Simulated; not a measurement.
# F4P2N2, PBE: a self-consistent calculation at fixed positions

Program: an electronic-structure code (development build), plane waves with its own PAW datasets. The cell is strained, with displaced atoms. It was generated, and needn't be a real material.

## Input

Lengths are in Å, energies in eV and positions fractional. Keys for the starting density, mixing and convergence are left out.

```yaml
crystal:
  lattice:
    - [4.340708, 2.674544, 0.050264]
    - [4.359136, -2.704311, 0.016011]
    - [-0.037065, -0.030943, -4.895013]
  atoms:
    - { symbol: F, position: [0.475283, 0.771318, 0.95642] }
    - { symbol: F, position: [0.615636, 0.172624, 0.439442] }
    - { symbol: F, position: [0.174156, 0.58785, 0.91948] }
    - { symbol: F, position: [0.796348, 0.421313, 0.401787] }
    - { symbol: P, position: [0.143729, 0.860211, 0.9648] }
    - { symbol: P, position: [0.885106, 0.127851, 0.507587] }
    - { symbol: "N", position: [0.919923, 0.107291, 0.798686] }
    - { symbol: "N", position: [0.100229, 0.892521, 0.312322] }
kpoints:
  mp_grid: { grid: [4, 4, 4], shift: [0.5, 0.5, 0.5] }
magnetization:
  spin_polarized: false
scf:
  occupations: { method: fermi_dirac }
  lower_state_search: "off"
hamiltonian:
  pseudopotentials: { kind: paw }
  xc: pbe
basis:
  ecutwfc: 420
```

## Result

- Free energy: -5510.2036 eV per cell, -688.7754 eV per atom (its zero depends on the PAW datasets)
- Energy extrapolated to zero smearing: -5510.2036 eV per cell
- Valence electrons: 48
- k-points at the start of the run: 32
- Spin: not polarised

Electrons near each atom are the smooth valence density's integral over a sphere (radii in Å: F 0.96, P 1.39, N 1.02). The spheres may overlap, only waves up to 11 Å⁻¹ are summed, and the values aren't ionic charges.

| Atom | Electrons |
|---|---|
| F 1 | 6.84 |
| F 2 | 7.11 |
| F 3 | 7.02 |
| F 4 | 6.96 |
| P 5 | 10.60 |
| P 6 | 12.37 |
| N 7 | 5.72 |
| N 8 | 5.33 |

Long-wave Fourier components of the smooth valence density, as its integral over the cell times exp(-iG·r), in electrons:

| h k l | d, Å | Re | Im |
|---|---|---|---|
| 0 0 1 | 4.894 | 0.00 | -0.49 |
| 0 1 0 | 4.589 | 3.63 | 1.16 |
| 1 0 0 | 4.560 | 5.10 | 2.87 |
| 1 1 0 | 4.349 | 17.3 | -0.97 |
| 1 0 -1 | 3.368 | -4.63 | -15.5 |
| 0 1 1 | 3.352 | -4.39 | 16.2 |
| 0 1 -1 | 3.343 | -0.13 | 15.8 |
| 1 0 1 | 3.306 | 2.65 | -13.3 |
| 1 1 -1 | 3.276 | -0.51 | -0.90 |
| 1 1 1 | 3.227 | -3.64 | -1.65 |
| 1 -1 0 | 2.689 | -12.3 | 2.09 |
| 1 2 0 | 2.560 | 9.41 | 0.11 |
| 2 1 0 | 2.545 | 11.5 | 2.71 |
| 0 0 2 | 2.447 | 8.86 | 18.5 |

This state isn't known to be the ground state.
